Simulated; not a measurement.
# Ba4O12Mn4, PBE +U: a self-consistent calculation at fixed positions

Program: an electronic-structure code (development build), plane waves with its own PAW datasets. The cell matches entry 1524992 of the Crystallography Open Database, at 1.004 times its volume per atom.

## Input

Lengths are in Å, energies in eV and positions fractional. Keys for the starting density, mixing and convergence are left out.

```yaml
crystal:
  lattice:
    - [2.85039369, 4.93702804, 0.0]
    - [-2.85039369, 4.93702804, 4.81172886]
    - [5.70078737, 0.0, 4.81172886]
  atoms:
    - { symbol: Ba, position: [0.125, 0.5417, 0.2083] }
    - { symbol: Ba, position: [0.625, 0.0417, 0.7083] }
    - { symbol: Ba, position: [0.37495, 0.95835, 0.29165] }
    - { symbol: Ba, position: [0.87495, 0.45835, 0.79165] }
    - { symbol: O, position: [0.112, 0.204, 0.046] }
    - { symbol: O, position: [0.612, 0.704, 0.546] }
    - { symbol: O, position: [0.125, 0.033, 0.717] }
    - { symbol: O, position: [0.625, 0.533, 0.217] }
    - { symbol: O, position: [0.138, 0.704, 0.546] }
    - { symbol: O, position: [0.638, 0.204, 0.046] }
    - { symbol: O, position: [0.388, 0.296, 0.454] }
    - { symbol: O, position: [0.888, 0.796, 0.954] }
    - { symbol: O, position: [0.375, 0.467, 0.783] }
    - { symbol: O, position: [0.875, 0.967, 0.283] }
    - { symbol: O, position: [0.362, 0.796, 0.954] }
    - { symbol: O, position: [0.862, 0.296, 0.454] }
    - { symbol: Mn, position: [0.0, 0.0, 0.0] }
    - { symbol: Mn, position: [0.5, 0.5, 0.5] }
    - { symbol: Mn, position: [0.25, 0.75, 0.75] }
    - { symbol: Mn, position: [0.75, 0.25, 0.25] }
kpoints:
  mp_grid: { grid: [4, 3, 3], shift: [0.5, 0.5, 0.5] }
magnetization:
  spin_polarized: true
scf:
  occupations: { method: fermi_dirac }
hamiltonian:
  pseudopotentials: { kind: paw }
  xc: pbe
  hubbard:
    projectors: all-electron-ortho-atomic
    sites: [{ species: Mn, l: d, u_eff: 5.26 }]
basis:
  ecutwfc: 420
```

## Result

- Free energy: -46204.1224 eV per cell, -2310.2061 eV per atom (its zero depends on the PAW datasets)
- Energy extrapolated to zero smearing: -46204.1223 eV per cell
- Valence electrons: 172
- k-points at the start of the run: 18 (the crystal's symmetry wasn't imposed)
- Spin: collinear
- Total spin moment of the cell: about 0.0 μB

Electrons near each atom are the smooth valence density's integral over a sphere (radii in Å: Ba 1.40, O 0.95, Mn 1.40). The spheres may overlap, only waves up to 11 Å⁻¹ are summed, and the values aren't ionic charges. The spin moments are the program's own, from other spheres that don't overlap.

| Atom | Electrons | Spin moment, μB |
|---|---|---|
| Ba 1 | 7.36 | 0.00 |
| Ba 2 | 7.36 | 0.00 |
| Ba 3 | 7.36 | 0.00 |
| Ba 4 | 7.36 | 0.00 |
| O 5 | 5.64 | 0.00 |
| O 6 | 5.64 | 0.00 |
| O 7 | 5.64 | 0.00 |
| O 8 | 5.64 | 0.00 |
| O 9 | 5.64 | 0.00 |
| O 10 | 5.64 | 0.00 |
| O 11 | 5.64 | 0.00 |
| O 12 | 5.64 | 0.00 |
| O 13 | 5.64 | 0.00 |
| O 14 | 5.64 | 0.00 |
| O 15 | 5.64 | 0.00 |
| O 16 | 5.64 | 0.00 |
| Mn 17 | 15.47 | -2.90 |
| Mn 18 | 15.47 | -2.90 |
| Mn 19 | 15.47 | 2.90 |
| Mn 20 | 15.47 | 2.90 |

Long-wave Fourier components of the smooth valence density, as its integral over the cell times exp(-iG·r), in electrons:

| h k l | d, Å | Re | Im |
|---|---|---|---|
| 1 1 0 | 4.937 | 52.8 | 0.00 |
| 1 0 1 | 4.937 | 52.8 | 0.00 |
| 0 1 -1 | 4.937 | 52.8 | 0.00 |
| 1 0 -1 | 3.446 | 0.19 | 0.00 |
| 1 2 1 | 3.446 | -0.19 | 0.00 |
| 1 -1 0 | 3.446 | -0.19 | 0.00 |
| 0 2 0 | 3.446 | 0.19 | 0.00 |
| 1 1 2 | 3.446 | 0.19 | 0.00 |
| 0 0 2 | 3.446 | -0.19 | 0.00 |
| 2 1 1 | 2.850 | 34.9 | 0.00 |
| 1 2 -1 | 2.850 | 34.9 | 0.00 |
| 1 -1 2 | 2.850 | 34.9 | 0.01 |
| 2 2 0 | 2.469 | 8.60 | 0.00 |
| 2 0 2 | 2.469 | 8.61 | 0.00 |

This state isn't known to be the ground state.
